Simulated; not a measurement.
# Hf2Rh2Sn8, PBE: a self-consistent calculation at fixed positions

Program: an electronic-structure code (development build), plane waves with its own PAW datasets. The cell is a known structure type with other elements put in, at an estimated volume. It was generated, and needn't be a real material.

## Input

Lengths are in Å, energies in eV and positions fractional. Keys for the starting density, mixing and convergence are left out.

```yaml
crystal:
  lattice:
    - [0.0, 6.686029, 0.0]
    - [6.686029, 0.0, 0.0]
    - [3.343015, 3.343015, -5.767161]
  atoms:
    - { symbol: Hf, position: [0.0, 0.0, 0.0] }
    - { symbol: Hf, position: [0.5, 0.5, 0.0] }
    - { symbol: Rh, position: [0.25, 0.25, 0.5] }
    - { symbol: Rh, position: [0.75, 0.75, 0.5] }
    - { symbol: Sn, position: [0.70492, 0.52566, 0.26942] }
    - { symbol: Sn, position: [0.52566, 0.02566, 0.26942] }
    - { symbol: Sn, position: [0.02566, 0.20492, 0.26942] }
    - { symbol: Sn, position: [0.20492, 0.70492, 0.26942] }
    - { symbol: Sn, position: [0.79508, 0.29508, 0.73058] }
    - { symbol: Sn, position: [0.97434, 0.79508, 0.73058] }
    - { symbol: Sn, position: [0.47434, 0.97434, 0.73058] }
    - { symbol: Sn, position: [0.29508, 0.47434, 0.73058] }
kpoints:
  mp_grid: { grid: [3, 3, 3], shift: [0.0, 0.0, 0.0] }
magnetization:
  spin_polarized: false
scf:
  occupations: { method: fermi_dirac }
  lower_state_search: "off"
hamiltonian:
  pseudopotentials: { kind: paw }
  xc: pbe
basis:
  ecutwfc: 420
```

## Result

- Free energy: -92444.2226 eV per cell, -7703.6852 eV per atom (its zero depends on the PAW datasets)
- Energy extrapolated to zero smearing: -92444.0774 eV per cell
- Valence electrons: 198
- k-points at the start of the run: 6
- Spin: not polarised

Electrons near each atom are the smooth valence density's integral over a sphere (radii in Å: Hf 1.40, Rh 1.40, Sn 1.40). The spheres may overlap, only waves up to 11 Å⁻¹ are summed, and the values aren't ionic charges.

| Atom | Electrons |
|---|---|
| Hf 1 | 24.09 |
| Hf 2 | 24.09 |
| Rh 3 | 16.34 |
| Rh 4 | 16.34 |
| Sn 5 | 12.33 |
| Sn 6 | 12.33 |
| Sn 7 | 12.33 |
| Sn 8 | 12.33 |
| Sn 9 | 12.33 |
| Sn 10 | 12.33 |
| Sn 11 | 12.33 |
| Sn 12 | 12.33 |

Long-wave Fourier components of the smooth valence density, as its integral over the cell times exp(-iG·r), in electrons:

| h k l | d, Å | Re | Im |
|---|---|---|---|
| 0 0 1 | 5.767 | 4.63 | 0.00 |
| 1 1 1 | 4.728 | 46.4 | 0.00 |
| 1 -1 0 | 4.728 | 46.4 | 0.00 |
| 1 1 0 | 3.656 | 16.8 | 0.00 |
| 1 1 2 | 3.656 | 16.8 | 0.00 |
| 1 -1 1 | 3.656 | 16.8 | 0.00 |
| 1 -1 -1 | 3.656 | 16.8 | 0.00 |
| 0 2 1 | 3.343 | 30.0 | 0.00 |
| 2 0 1 | 3.343 | 30.0 | 0.00 |
| 1 2 2 | 2.894 | 31.9 | 0.00 |
| 1 -2 0 | 2.894 | -31.9 | 0.00 |
| 1 -2 -1 | 2.894 | -31.9 | 0.00 |
| 2 1 2 | 2.894 | -31.9 | 0.00 |
| 2 -1 0 | 2.894 | 31.9 | 0.00 |

This state isn't known to be the ground state.
